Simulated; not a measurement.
# Ni2S2Tl, a composed functional: a self-consistent calculation at fixed positions

Program: an electronic-structure code (development build), plane waves with its own PAW datasets. The cell is a slab in vacuum. It was generated, and needn't be a real material.

## Input

Lengths are in Å, energies in eV and positions fractional. Keys for the starting density, mixing and convergence are left out.

```yaml
crystal:
  lattice:
    - [3.947262, 0.0, 0.0]
    - [-0.028389, 3.830072, 0.0]
    - [0.0, 0.0, 21.88393808]
  atoms:
    - { symbol: Ni, position: [0.021085, 0.550707, 0.55437431], spin: 2.0 }
    - { symbol: Ni, position: [0.545981, 0.03554, 0.54691724], spin: 2.0 }
    - { symbol: S, position: [0.567172, 0.564911, 0.47977138], spin: 0.0 }
    - { symbol: S, position: [0.018949, 0.084745, 0.61158728], spin: 0.0 }
    - { symbol: Tl, position: [0.069893, 0.093598, 0.38841272], spin: 0.0 }
kpoints:
  mp_grid: { grid: [5, 5, 1], shift: [0.0, 0.0, 0.0] }
magnetization:
  spin_polarized: true
scf:
  occupations: { method: fermi_dirac }
hamiltonian:
  pseudopotentials: { kind: paw }
  xc: { exchange: r2scan, correlation: pbesol }
efield:
  axis: 3
  dipole_correction: true
basis:
  ecutwfc: 500
```

## Result

- Free energy: -24990.0363 eV per cell, -4998.0073 eV per atom (its zero depends on the PAW datasets)
- Energy extrapolated to zero smearing: -24989.9917 eV per cell
- Valence electrons: 61
- k-points at the start of the run: 13
- Spin: collinear
- Total spin moment of the cell: about 3.0 μB

Electrons near each atom are the smooth valence density's integral over a sphere (radii in Å: Ni 1.38, S 1.32, Tl 1.40). The spheres may overlap, only waves up to 11 Å⁻¹ are summed, and the values aren't ionic charges. The spin moments are the program's own, from other spheres that don't overlap.

| Atom | Electrons | Spin moment, μB |
|---|---|---|
| Ni 1 | 17.50 | 1.24 |
| Ni 2 | 17.41 | 1.25 |
| S 3 | 5.33 | 0.16 |
| S 4 | 5.39 | 0.25 |
| Tl 5 | 11.10 | -0.04 |

Long-wave Fourier components of the smooth valence density, as its integral over the cell times exp(-iG·r), in electrons:

| h k l | d, Å | Re | Im |
|---|---|---|---|
| 0 0 1 | 21.884 | -54.1 | 6.05 |
| 0 0 2 | 10.942 | 36.7 | -12.9 |
| 0 0 3 | 7.295 | -16.0 | 20.3 |
| 0 0 4 | 5.471 | -0.63 | -26.8 |
| 0 0 5 | 4.377 | 9.86 | 30.2 |
| 1 0 0 | 3.947 | 8.66 | -0.28 |
| 1 0 1 | 3.885 | -8.13 | -2.07 |
| 1 0 -1 | 3.885 | -3.17 | 0.83 |
| 0 1 0 | 3.830 | 7.24 | -3.75 |
| 0 1 1 | 3.773 | -7.26 | -0.34 |
| 0 1 -1 | 3.773 | -2.73 | 4.95 |
| 1 0 2 | 3.713 | 2.14 | 4.57 |
| 1 0 -2 | 3.713 | -5.54 | 0.94 |
| 0 0 6 | 3.647 | -12.8 | -29.3 |

This state isn't known to be the ground state.
